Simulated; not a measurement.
# S2Cr, a composed functional: a self-consistent calculation at fixed positions

Program: an electronic-structure code (development build), plane waves with its own PAW datasets. The cell is a known structure type with other elements put in, at an estimated volume. It was generated, and needn't be a real material.

## Input

Lengths are in Å, energies in eV and positions fractional. Keys for the starting density, mixing and convergence are left out.

```yaml
crystal:
  lattice:
    - [3.070689, 0.0, 0.0]
    - [-1.535345, 0.886433, 6.029445]
    - [1.535345, -2.659299, 0.0]
  atoms:
    - { symbol: S, position: [0.7497, 0.249, 0.7497] }
    - { symbol: Cr, position: [0.3333, 0.0, 0.3333] }
    - { symbol: S, position: [0.5833, 0.75, 0.5833] }
kpoints:
  mp_grid: { grid: [7, 3, 7], shift: [0.5, 0.5, 0.5] }
magnetization:
  spin_polarized: false
scf:
  occupations: { method: cold, width: 0.2008 }
  lower_state_search: "off"
hamiltonian:
  pseudopotentials: { kind: paw }
  xc: { exchange: b88, correlation: pbe }
basis:
  ecutwfc: 420
```

## Result

- Free energy: -5196.9913 eV per cell, -1732.3304 eV per atom (its zero depends on the PAW datasets)
- Energy extrapolated to zero smearing: -5196.9913 eV per cell
- Valence electrons: 26
- k-points at the start of the run: 44
- Spin: not polarised

Electrons near each atom are the smooth valence density's integral over a sphere (radii in Å: S 1.32, Cr 1.40). The spheres may overlap, only waves up to 11 Å⁻¹ are summed, and the values aren't ionic charges.

| Atom | Electrons |
|---|---|
| S 1 | 5.39 |
| Cr 2 | 13.91 |
| S 3 | 5.38 |

Long-wave Fourier components of the smooth valence density, as the integral over the cell of the density times exp(-iG·r), in electrons:

| h k l | d, Å | Re | Im |
|---|---|---|---|
| 0 1 0 | 6.029 | 12.5 | 0.00 |
| 0 2 0 | 3.015 | 4.20 | -0.03 |
| 0 0 1 | 2.631 | -6.04 | -4.36 |
| 1 0 0 | 2.631 | -6.04 | -4.36 |
| 1 -1 1 | 2.631 | -6.04 | 4.35 |
| 0 1 -1 | 2.551 | -5.10 | 5.56 |
| 1 -1 0 | 2.551 | -5.10 | -5.56 |
| 1 0 1 | 2.551 | -5.10 | 5.56 |
| 0 1 1 | 2.292 | -3.07 | -7.69 |
| 1 1 0 | 2.292 | -3.07 | -7.69 |
| 1 -2 1 | 2.292 | -3.07 | 7.69 |
| 0 2 -1 | 2.143 | -2.58 | 7.70 |
| 1 -2 0 | 2.143 | -2.58 | -7.70 |
| 1 1 1 | 2.143 | -2.59 | 7.70 |

This state isn't known to be the ground state. Spin polarisation was switched off, and a magnetic state may lie much lower.
